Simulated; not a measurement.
# Mn2Sn2Na2, PBE: a self-consistent calculation at fixed positions

Program: an electronic-structure code (development build), plane waves with its own PAW datasets. The cell is a known structure type with other elements put in, at an estimated volume. It was generated, and needn't be a real material.

## Input

Lengths are in Å, energies in eV and positions fractional. Keys for the starting density, mixing and convergence are left out.

```yaml
crystal:
  lattice:
    - [4.455555, 0.0, 0.0]
    - [0.0, 4.455555, 0.0]
    - [0.0, 0.0, 7.405044]
  atoms:
    - { symbol: Mn, position: [0.0, 0.0, 0.0] }
    - { symbol: Mn, position: [0.5, 0.5, 0.0] }
    - { symbol: Sn, position: [0.0, 0.5, 0.667] }
    - { symbol: Sn, position: [0.5, 0.0, 0.333] }
    - { symbol: Na, position: [0.0, 0.5, 0.206] }
    - { symbol: Na, position: [0.5, 0.0, 0.794] }
kpoints:
  mp_grid: { grid: [4, 4, 3], shift: [0.5, 0.5, 0.5] }
magnetization:
  spin_polarized: false
scf:
  occupations: { method: fermi_dirac }
  lower_state_search: "off"
hamiltonian:
  pseudopotentials: { kind: paw }
  xc: pbe
basis:
  ecutwfc: 420
```

## Result

- Free energy: -22812.0032 eV per cell, -3802.0005 eV per atom (its zero depends on the PAW datasets)
- Energy extrapolated to zero smearing: -22811.8131 eV per cell
- Valence electrons: 76
- k-points at the start of the run: 6
- Spin: not polarised

Electrons near each atom are the smooth valence density's integral over a sphere (radii in Å: Mn 1.40, Sn 1.40, Na 1.40). The spheres may overlap, only waves up to 11 Å⁻¹ are summed, and the values aren't ionic charges.

| Atom | Electrons |
|---|---|
| Mn 1 | 13.99 |
| Mn 2 | 13.99 |
| Sn 3 | 12.03 |
| Sn 4 | 12.03 |
| Na 5 | 8.52 |
| Na 6 | 8.52 |

Long-wave Fourier components of the smooth valence density, as its integral over the cell times exp(-iG·r), in electrons:

| h k l | d, Å | Re | Im |
|---|---|---|---|
| 0 0 1 | 7.405 | 20.1 | 0.00 |
| 0 1 1 | 3.818 | 0.00 | -2.88 |
| 0 1 -1 | 3.818 | 0.00 | 2.88 |
| 1 0 1 | 3.818 | 0.00 | 2.88 |
| 1 0 -1 | 3.818 | 0.00 | -2.88 |
| 0 0 2 | 3.703 | 1.41 | 0.00 |
| 1 1 0 | 3.151 | -9.10 | 0.00 |
| 1 -1 0 | 3.151 | -9.10 | 0.00 |
| 1 1 1 | 2.899 | 24.5 | 0.00 |
| 1 1 -1 | 2.899 | 24.5 | 0.00 |
| 1 -1 1 | 2.899 | 24.5 | 0.00 |
| 1 -1 -1 | 2.899 | 24.5 | 0.00 |
| 0 1 2 | 2.848 | 0.00 | 20.2 |
| 0 1 -2 | 2.848 | 0.00 | -20.2 |

This state isn't known to be the ground state.
